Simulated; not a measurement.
# Rh2Pb4, r2SCAN: a self-consistent calculation at fixed positions

Program: an electronic-structure code (development build), plane waves with its own PAW datasets. The cell matches entry 1524519 of the Crystallography Open Database, at 1.000 times its volume per atom.

## Input

Lengths are in Å, energies in eV and positions fractional. Keys for the starting density, mixing and convergence are left out.

```yaml
crystal:
  lattice:
    - [-3.336418, 3.336418, 2.914991]
    - [3.336418, -3.336418, 2.914991]
    - [3.336418, 3.336418, -2.914991]
  atoms:
    - { symbol: Rh, position: [0.25, 0.25, 0.0] }
    - { symbol: Rh, position: [0.75, 0.75, 0.0] }
    - { symbol: Pb, position: [0.666, 0.166, 0.832] }
    - { symbol: Pb, position: [0.166, 0.334, 0.5] }
    - { symbol: Pb, position: [0.334, 0.834, 0.168] }
    - { symbol: Pb, position: [0.834, 0.666, 0.5] }
kpoints:
  mp_grid: { grid: [4, 4, 4], shift: [0.5, 0.5, 0.5] }
magnetization:
  spin_polarized: false
scf:
  occupations: { method: gaussian, width: 0.0778 }
  lower_state_search: "off"
hamiltonian:
  pseudopotentials: { kind: paw }
  xc: r2scan
basis:
  ecutwfc: 500
```

## Result

- Free energy: -60514.6714 eV per cell, -10085.7786 eV per atom (its zero depends on the PAW datasets)
- Energy extrapolated to zero smearing: -60514.6708 eV per cell
- Valence electrons: 90
- k-points at the start of the run: 11
- Spin: not polarised

Electrons near each atom are the smooth valence density's integral over a sphere (radii in Å: Rh 1.40, Pb 1.40). The spheres may overlap, only waves up to 11 Å⁻¹ are summed, and the values aren't ionic charges.

| Atom | Electrons |
|---|---|
| Rh 1 | 16.28 |
| Rh 2 | 16.28 |
| Pb 3 | 12.09 |
| Pb 4 | 12.09 |
| Pb 5 | 12.09 |
| Pb 6 | 12.09 |

Long-wave Fourier components of the smooth valence density, as its integral over the cell times exp(-iG·r), in electrons:

| h k l | d, Å | Re | Im |
|---|---|---|---|
| 1 -1 0 | 4.718 | 17.3 | 0.00 |
| 0 0 1 | 4.718 | 17.3 | 0.00 |
| 1 -1 -1 | 3.336 | 7.08 | 0.00 |
| 1 -1 1 | 3.336 | 7.08 | 0.00 |
| 1 1 -1 | 2.915 | 8.01 | 0.00 |
| 0 1 1 | 2.656 | 19.6 | 0.00 |
| 1 -2 0 | 2.656 | -19.6 | 0.00 |
| 1 -2 1 | 2.656 | 19.6 | 0.00 |
| 2 -1 0 | 2.656 | 19.6 | 0.00 |
| 2 -1 -1 | 2.656 | -19.6 | 0.00 |
| 0 1 -2 | 2.656 | -19.6 | 0.00 |
| 1 0 1 | 2.656 | -19.6 | 0.00 |
| 1 0 -2 | 2.656 | 19.6 | 0.00 |
| 0 2 -1 | 2.480 | -24.0 | 0.00 |

This state isn't known to be the ground state.
